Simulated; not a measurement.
# Cr6Ga2, PBE with spin-orbit coupling: a self-consistent calculation at fixed positions

Program: an electronic-structure code (development build), plane waves with its own PAW datasets. The cell is a crystal's, with a point defect. It was generated, and needn't be a real material.

## Input

Lengths are in Å, energies in eV and positions fractional. Keys for the starting density, mixing and convergence are left out.

```yaml
crystal:
  lattice:
    - [4.668449, 0.003393, 0.011935]
    - [0.003393, 4.642238, 0.032382]
    - [0.011935, 0.032382, 4.663392]
  atoms:
    - { symbol: Cr, position: [0.215101, 0.006415, 0.465705] }
    - { symbol: Cr, position: [0.49741, 0.767545, 0.077146] }
    - { symbol: Cr, position: [0.746178, 0.971562, 0.491222] }
    - { symbol: Cr, position: [0.514923, 0.25328, 0.995826] }
    - { symbol: Ga, position: [0.968848, 0.505777, 0.755192] }
    - { symbol: Cr, position: [0.0117, 0.51155, 0.244815] }
    - { symbol: Ga, position: [0.020649, 0.020518, 0.951842] }
    - { symbol: Cr, position: [0.498255, 0.476635, 0.453894] }
kpoints:
  mp_grid: { grid: [4, 4, 4], shift: [0.0, 0.0, 0.5] }
magnetization:
  noncollinear: true
  spin_orbit: true
scf:
  occupations: { method: fermi_dirac, width: 0.0418 }
hamiltonian:
  pseudopotentials: { kind: paw_fr }
  xc: pbe
basis:
  ecutwfc: 420
```

## Result

- Free energy: -27830.9626 eV per cell, -3478.8703 eV per atom (its zero depends on the PAW datasets)
- Energy extrapolated to zero smearing: -27830.9369 eV per cell
- Valence electrons: 110
- k-points at the start of the run: 32
- Spin: spinor wavefunctions, with every site's spin moment under 0.01 μB

Electrons near each atom are the smooth valence density's integral over a sphere (radii in Å: Cr 1.40, Ga 1.40). The spheres may overlap, only waves up to 11 Å⁻¹ are summed, and the values aren't ionic charges.

| Atom | Electrons |
|---|---|
| Cr 1 | 13.88 |
| Cr 2 | 13.99 |
| Cr 3 | 13.84 |
| Cr 4 | 13.79 |
| Ga 5 | 12.64 |
| Cr 6 | 13.81 |
| Ga 7 | 12.70 |
| Cr 8 | 13.95 |

Long-wave Fourier components of the smooth valence density, as its integral over the cell times exp(-iG·r), in electrons:

| h k l | d, Å | Re | Im |
|---|---|---|---|
| 1 0 0 | 4.668 | 0.53 | 0.91 |
| 0 0 1 | 4.663 | -1.09 | -9.19 |
| 0 1 0 | 4.642 | 0.91 | -0.34 |
| 0 1 1 | 3.313 | 4.35 | 0.58 |
| 1 0 1 | 3.308 | -5.34 | 8.43 |
| 1 1 0 | 3.294 | -0.27 | -1.00 |
| 1 0 -1 | 3.291 | 2.48 | -9.82 |
| 1 -1 0 | 3.289 | 2.24 | -3.40 |
| 0 1 -1 | 3.267 | -6.13 | -5.21 |
| 1 1 1 | 2.708 | -2.37 | -2.26 |
| 1 -1 -1 | 2.696 | -10.4 | -0.72 |
| 1 -1 1 | 2.680 | -1.24 | 0.01 |
| 1 1 -1 | 2.674 | 1.55 | -2.85 |
| 2 0 0 | 2.334 | 30.7 | -4.82 |

This state isn't known to be the ground state.
